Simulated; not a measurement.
# Ca4Cd2As4, a composed functional: a self-consistent calculation at fixed positions

Program: an electronic-structure code (development build), plane waves with its own PAW datasets. The cell is disordered. It was generated, and needn't be a real material.

## Input

Lengths are in Å, energies in eV and positions fractional. Keys for the starting density, mixing and convergence are left out.

```yaml
crystal:
  lattice:
    - [6.642663, -0.139403, 0.166333]
    - [-1.306052, 6.701253, 0.213673]
    - [-0.11904, 1.58479, 6.504729]
  atoms:
    - { symbol: Ca, position: [0.974519, 0.232474, 0.797917] }
    - { symbol: Ca, position: [0.579738, 0.338147, 0.058106] }
    - { symbol: Ca, position: [0.974551, 0.735206, 0.789844] }
    - { symbol: Ca, position: [0.16791, 0.915545, 0.208148] }
    - { symbol: Cd, position: [0.769152, 0.529502, 0.434439] }
    - { symbol: Cd, position: [0.451114, 0.776935, 0.90447] }
    - { symbol: As, position: [0.509909, 0.031969, 0.490444] }
    - { symbol: As, position: [0.306144, 0.501061, 0.358473] }
    - { symbol: As, position: [0.708788, 0.922934, 0.198565] }
    - { symbol: As, position: [0.955282, 0.226048, 0.331863] }
kpoints:
  mp_grid: { grid: [3, 3, 3], shift: [0.0, 0.0, 0.5] }
magnetization:
  spin_polarized: false
scf:
  occupations: { method: fermi_dirac, width: 0.0333 }
  lower_state_search: "off"
hamiltonian:
  pseudopotentials: { kind: paw }
  xc: { exchange: rpw86, correlation: lyp }
basis:
  ecutwfc: 420
```

## Result

- Free energy: -43499.7848 eV per cell, -4349.9785 eV per atom (its zero depends on the PAW datasets)
- Energy extrapolated to zero smearing: -43499.7721 eV per cell
- Valence electrons: 140
- k-points at the start of the run: 14
- Spin: not polarised

Electrons near each atom are the smooth valence density's integral over a sphere (radii in Å: Ca 1.40, Cd 1.40, As 1.40). The spheres may overlap, only waves up to 11 Å⁻¹ are summed, and the values aren't ionic charges.

| Atom | Electrons |
|---|---|
| Ca 1 | 8.45 |
| Ca 2 | 8.48 |
| Ca 3 | 8.42 |
| Ca 4 | 8.51 |
| Cd 5 | 18.75 |
| Cd 6 | 18.76 |
| As 7 | 13.88 |
| As 8 | 13.85 |
| As 9 | 14.02 |
| As 10 | 13.98 |

Long-wave Fourier components of the smooth valence density, as its integral over the cell times exp(-iG·r), in electrons:

| h k l | d, Å | Re | Im |
|---|---|---|---|
| 1 0 0 | 6.484 | -10.5 | 16.8 |
| 0 0 1 | 6.443 | -11.6 | -28.1 |
| 0 1 0 | 6.425 | 1.97 | 8.58 |
| 0 1 1 | 5.333 | 1.65 | 16.7 |
| 1 -1 0 | 5.165 | -13.6 | 18.3 |
| 1 0 1 | 4.717 | -0.27 | -8.58 |
| 1 0 -1 | 4.437 | -15.2 | -7.79 |
| 1 -1 -1 | 4.413 | -2.25 | 19.3 |
| 1 1 0 | 4.133 | -0.68 | -19.0 |
| 0 1 -1 | 4.033 | 24.7 | 14.8 |
| 1 1 1 | 3.877 | 25.3 | -3.04 |
| 1 -1 1 | 3.732 | 10.4 | 2.73 |
| 0 1 2 | 3.257 | -15.5 | -22.1 |
| 0 2 1 | 3.250 | -27.7 | -8.53 |

This state isn't known to be the ground state.
